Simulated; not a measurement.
# OLiMgPd, PBE: a self-consistent calculation at fixed positions

Program: an electronic-structure code (development build), plane waves with its own PAW datasets. The cell is a known structure type with other elements put in, then strained and with its atoms displaced. It was generated, and needn't be a real material.

## Input

Lengths are in Å, energies in eV and positions fractional. Keys for the starting density, mixing and convergence are left out.

```yaml
crystal:
  lattice:
    - [-0.000248, 2.932054, 2.933753]
    - [2.932359, -0.000472, 2.933978]
    - [2.931027, 2.930947, 0.000859]
  atoms:
    - { symbol: O, position: [0.034731, 0.888193, 0.979721] }
    - { symbol: Li, position: [0.736657, 0.671766, 0.827142] }
    - { symbol: Mg, position: [0.511206, 0.501551, 0.516914] }
    - { symbol: Pd, position: [0.259328, 0.273386, 0.211808] }
kpoints:
  mp_grid: { grid: [5, 5, 5], shift: [0.0, 0.0, 0.0] }
magnetization:
  spin_polarized: false
scf:
  occupations: { method: fermi_dirac }
  lower_state_search: "off"
hamiltonian:
  pseudopotentials: { kind: paw }
  xc: pbe
basis:
  ecutwfc: 420
```

## Result

- Free energy: -9667.3581 eV per cell, -2416.8395 eV per atom (its zero depends on the PAW datasets)
- Energy extrapolated to zero smearing: -9667.3460 eV per cell
- Valence electrons: 37
- k-points at the start of the run: 63
- Spin: not polarised

Electrons near each atom are the smooth valence density's integral over a sphere (radii in Å: O 0.95, Li 1.40, Mg 1.40, Pd 1.40). The spheres may overlap, only waves up to 11 Å⁻¹ are summed, and the values aren't ionic charges.

| Atom | Electrons |
|---|---|
| O 1 | 5.46 |
| Li 2 | 2.94 |
| Mg 3 | 9.32 |
| Pd 4 | 17.50 |

Long-wave Fourier components of the smooth valence density, as its integral over the cell times exp(-iG·r), in electrons:

| h k l | d, Å | Re | Im |
|---|---|---|---|
| 0 1 0 | 3.387 | -6.61 | -7.78 |
| 1 0 0 | 3.386 | -3.72 | -11.3 |
| 1 1 1 | 3.386 | -3.70 | 14.9 |
| 0 0 1 | 3.385 | 1.31 | -9.25 |
| 1 1 0 | 2.933 | -1.86 | 2.81 |
| 0 1 1 | 2.932 | -3.31 | 1.32 |
| 1 0 1 | 2.932 | -1.68 | -2.98 |
| 1 2 1 | 2.074 | 15.6 | 1.75 |
| 2 1 1 | 2.074 | 17.8 | -0.26 |
| 1 -1 0 | 2.074 | 17.0 | -2.71 |
| 0 1 -1 | 2.073 | 16.6 | 0.51 |
| 1 0 -1 | 2.073 | 17.4 | -2.30 |
| 1 1 2 | 2.072 | 16.8 | 1.88 |
| 2 2 1 | 1.769 | -5.85 | -1.35 |

This state isn't known to be the ground state.
